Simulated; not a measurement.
# TlTbS2, PBE: a self-consistent calculation at fixed positions

Program: an electronic-structure code (development build), plane waves with its own PAW datasets. The cell is a known structure type with other elements put in, then strained and with its atoms displaced. It was generated, and needn't be a real material.

## Input

Lengths are in Å, energies in eV and positions fractional. Keys for the starting density, mixing and convergence are left out.

```yaml
crystal:
  lattice:
    - [3.968501, 0.007941, -0.002581]
    - [-1.977373, 3.451198, 0.019816]
    - [-1.986604, 1.186262, 7.204314]
  atoms:
    - { symbol: Tl, position: [0.968898, 0.002113, 0.002714] }
    - { symbol: Tb, position: [0.473792, 0.479305, 0.499945] }
    - { symbol: S, position: [0.212695, 0.762473, 0.690843] }
    - { symbol: S, position: [0.743455, 0.233613, 0.288845] }
kpoints:
  mp_grid: { grid: [5, 5, 3], shift: [0.0, 0.0, 0.0] }
magnetization:
  spin_polarized: true
scf:
  occupations: { method: fermi_dirac }
hamiltonian:
  pseudopotentials: { kind: paw }
  xc: pbe
basis:
  ecutwfc: 420
```

## Result

- Free energy: -23197.8065 eV per cell, -5799.4516 eV per atom (its zero depends on the PAW datasets)
- Energy extrapolated to zero smearing: -23197.7485 eV per cell
- Valence electrons: 44
- k-points at the start of the run: 38
- Spin: collinear
- Total spin moment of the cell: about 6.0 μB

Electrons near each atom are the smooth valence density's integral over a sphere (radii in Å: Tl 1.40, Tb 1.40, S 1.32). The spheres may overlap, only waves up to 11 Å⁻¹ are summed, and the values aren't ionic charges. The spin moments are the program's own, from other spheres that don't overlap.

| Atom | Electrons | Spin moment, μB |
|---|---|---|
| Tl 1 | 11.19 | 0.00 |
| Tb 2 | 16.79 | 5.84 |
| S 3 | 5.42 | 0.02 |
| S 4 | 5.38 | 0.03 |

Long-wave Fourier components of the smooth valence density, as its integral over the cell times exp(-iG·r), in electrons:

| h k l | d, Å | Re | Im |
|---|---|---|---|
| 0 0 1 | 7.197 | -8.78 | -0.40 |
| 0 0 2 | 3.598 | 15.6 | -0.98 |
| 1 0 0 | 3.406 | -4.07 | -0.46 |
| 0 1 0 | 3.406 | -4.02 | -1.72 |
| 1 -1 -1 | 3.396 | -4.12 | 1.37 |
| 0 1 1 | 3.301 | 13.8 | 0.92 |
| 1 0 -1 | 3.280 | 13.5 | 3.16 |
| 1 -1 0 | 3.268 | 13.6 | 1.22 |
| 1 0 1 | 2.911 | 22.3 | 3.99 |
| 1 -1 -2 | 2.907 | 22.3 | 1.96 |
| 0 1 -1 | 2.896 | 22.4 | 1.21 |
| 0 1 2 | 2.712 | -2.14 | -1.36 |
| 1 0 -2 | 2.688 | -2.27 | -0.33 |
| 1 -1 1 | 2.680 | -2.49 | 1.19 |

This state isn't known to be the ground state. An open f shell has many self-consistent states, and a run often ends in a higher one.
